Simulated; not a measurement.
# Sb2Cd2S6, PBE: a self-consistent calculation at fixed positions

Program: an electronic-structure code (development build), plane waves with its own PAW datasets. The cell is a known structure type with other elements put in, then strained and with its atoms displaced. It was generated, and needn't be a real material.

## Input

Lengths are in Å, energies in eV and positions fractional. Keys for the starting density, mixing and convergence are left out.

```yaml
crystal:
  lattice:
    - [0.02134, 3.751531, 0.021079]
    - [6.209787, -1.840648, -0.114311]
    - [0.334905, -0.05078, -9.104741]
  atoms:
    - { symbol: Sb, position: [0.252483, 0.538872, 0.324153] }
    - { symbol: Sb, position: [0.657371, 0.40474, 0.692083] }
    - { symbol: Cd, position: [0.013029, 0.019661, 0.015719] }
    - { symbol: Cd, position: [0.978968, 0.007304, 0.498984] }
    - { symbol: S, position: [0.325737, 0.736756, 0.922503] }
    - { symbol: S, position: [0.695343, 0.297922, 0.099314] }
    - { symbol: S, position: [0.337113, 0.704435, 0.545741] }
    - { symbol: S, position: [0.645421, 0.239259, 0.444283] }
    - { symbol: S, position: [0.923245, 0.844867, 0.278529] }
    - { symbol: S, position: [0.07254, 0.1701, 0.743864] }
kpoints:
  mp_grid: { grid: [5, 3, 2], shift: [0.5, 0.0, 0.5] }
magnetization:
  spin_polarized: false
scf:
  occupations: { method: fermi_dirac }
  lower_state_search: "off"
hamiltonian:
  pseudopotentials: { kind: paw }
  xc: pbe
basis:
  ecutwfc: 420
```

## Result

- Free energy: -34888.9515 eV per cell, -3488.8952 eV per atom (its zero depends on the PAW datasets)
- Energy extrapolated to zero smearing: -34888.8406 eV per cell
- Valence electrons: 106
- k-points at the start of the run: 15
- Spin: not polarised

Electrons near each atom are the smooth valence density's integral over a sphere (radii in Å: Sb 1.40, Cd 1.40, S 1.32). The spheres may overlap, only waves up to 11 Å⁻¹ are summed, and the values aren't ionic charges.

| Atom | Electrons |
|---|---|
| Sb 1 | 13.04 |
| Sb 2 | 13.11 |
| Cd 3 | 18.72 |
| Cd 4 | 19.17 |
| S 5 | 5.01 |
| S 6 | 5.08 |
| S 7 | 5.47 |
| S 8 | 5.56 |
| S 9 | 5.43 |
| S 10 | 5.55 |

Long-wave Fourier components of the smooth valence density, as its integral over the cell times exp(-iG·r), in electrons:

| h k l | d, Å | Re | Im |
|---|---|---|---|
| 0 0 1 | 9.097 | -13.4 | -2.33 |
| 0 1 0 | 6.212 | 14.8 | -7.28 |
| 0 1 1 | 5.263 | 16.5 | -1.05 |
| 0 1 -1 | 5.007 | -1.30 | 0.69 |
| 0 0 2 | 4.549 | 19.7 | -0.43 |
| 0 1 2 | 3.767 | 28.1 | -1.38 |
| 1 0 0 | 3.603 | 23.5 | -0.86 |
| 0 1 -2 | 3.580 | 46.0 | 4.62 |
| 1 -1 0 | 3.579 | 22.2 | 3.72 |
| 1 -1 -1 | 3.361 | -10.3 | -3.83 |
| 1 0 1 | 3.355 | -6.18 | -7.66 |
| 1 0 -1 | 3.345 | 11.3 | 4.34 |
| 1 -1 1 | 3.301 | 11.7 | -2.53 |
| 0 2 0 | 3.106 | 25.6 | -0.97 |

This state isn't known to be the ground state.
